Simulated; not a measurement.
# Fe2Cu2Li2O8, PBE +U: a self-consistent calculation at fixed positions

Program: an electronic-structure code (development build), plane waves with its own PAW datasets. The cell is a known structure type with other elements put in, at an estimated volume. It was generated, and needn't be a real material.

## Input

Lengths are in Å, energies in eV and positions fractional. Keys for the starting density, mixing and convergence are left out.

```yaml
crystal:
  lattice:
    - [0.0, 5.81884828, 0.0]
    - [5.66060711, 0.0, 0.0]
    - [2.83030406, 2.90942363, -4.38166237]
  atoms:
    - { symbol: Fe, position: [0.625, 0.375, 0.25], spin: -4.0 }
    - { symbol: Fe, position: [0.375, 0.625, 0.75], spin: -4.0 }
    - { symbol: Cu, position: [0.0, 0.0, 0.0], spin: 1.0 }
    - { symbol: Cu, position: [0.5, 0.0, 0.0], spin: 1.0 }
    - { symbol: Li, position: [0.0, 0.0, 0.5] }
    - { symbol: Li, position: [0.0, 0.5, 0.5] }
    - { symbol: O, position: [0.25, 0.25, 0.5] }
    - { symbol: O, position: [0.75, 0.25, 0.5] }
    - { symbol: O, position: [0.75, 0.75, 0.5] }
    - { symbol: O, position: [0.25, 0.75, 0.5] }
    - { symbol: O, position: [0.25, 0.25, 0.0] }
    - { symbol: O, position: [0.25, 0.75, 0.0] }
    - { symbol: O, position: [0.75, 0.25, 0.0] }
    - { symbol: O, position: [0.75, 0.75, 0.0] }
kpoints:
  mp_grid: { grid: [4, 4, 4], shift: [0.0, 0.0, 0.0] }
magnetization:
  spin_polarized: true
scf:
  occupations: { method: fermi_dirac }
hamiltonian:
  pseudopotentials: { kind: paw }
  xc: pbe
  hubbard:
    projectors: all-electron-ortho-atomic
    sites:
      - { species: Cu, l: d, u_eff: 4.58 }
      - { species: Fe, l: d, u_eff: 3.56 }
basis:
  ecutwfc: 420
```

## Result

- Free energy: -27147.5877 eV per cell, -1939.1134 eV per atom (its zero depends on the PAW datasets)
- Energy extrapolated to zero smearing: -27147.4820 eV per cell
- Valence electrons: 124
- k-points at the start of the run: 36 (the crystal's symmetry wasn't imposed)
- Spin: collinear
- Total spin moment of the cell: about -4.0 μB

Electrons near each atom are the smooth valence density's integral over a sphere (radii in Å: Fe 1.40, Cu 1.40, Li 1.40, O 0.95). The spheres may overlap, only waves up to 11 Å⁻¹ are summed, and the values aren't ionic charges. The spin moments are the program's own, from other spheres that don't overlap.

| Atom | Electrons | Spin moment, μB |
|---|---|---|
| Fe 1 | 16.80 | -3.09 |
| Fe 2 | 16.80 | -3.09 |
| Cu 3 | 18.74 | 0.68 |
| Cu 4 | 18.74 | 0.68 |
| Li 5 | 3.46 | -0.01 |
| Li 6 | 3.46 | -0.01 |
| O 7 | 5.57 | 0.24 |
| O 8 | 5.57 | 0.24 |
| O 9 | 5.57 | 0.24 |
| O 10 | 5.57 | 0.24 |
| O 11 | 5.65 | 0.18 |
| O 12 | 5.65 | 0.18 |
| O 13 | 5.65 | 0.18 |
| O 14 | 5.65 | 0.18 |

Long-wave Fourier components of the smooth valence density, as its integral over the cell times exp(-iG·r), in electrons:

| h k l | d, Å | Re | Im |
|---|---|---|---|
| 1 0 0 | 4.848 | -14.4 | 0.00 |
| 1 0 1 | 4.848 | 14.4 | 0.00 |
| 0 1 1 | 4.755 | 14.4 | 0.00 |
| 0 1 0 | 4.755 | 14.4 | 0.00 |
| 0 0 1 | 4.382 | 28.1 | 0.00 |
| 1 -1 -1 | 2.977 | 22.1 | 0.00 |
| 1 1 2 | 2.977 | -22.1 | 0.00 |
| 1 1 0 | 2.977 | 22.1 | 0.00 |
| 1 -1 1 | 2.977 | -22.1 | 0.00 |
| 2 0 1 | 2.909 | 2.81 | 0.00 |
| 0 2 1 | 2.830 | 45.9 | 0.00 |
| 1 0 -1 | 2.611 | -18.0 | 0.00 |
| 1 0 2 | 2.611 | 18.0 | 0.00 |
| 0 1 2 | 2.596 | 41.4 | 0.00 |

This state isn't known to be the ground state.
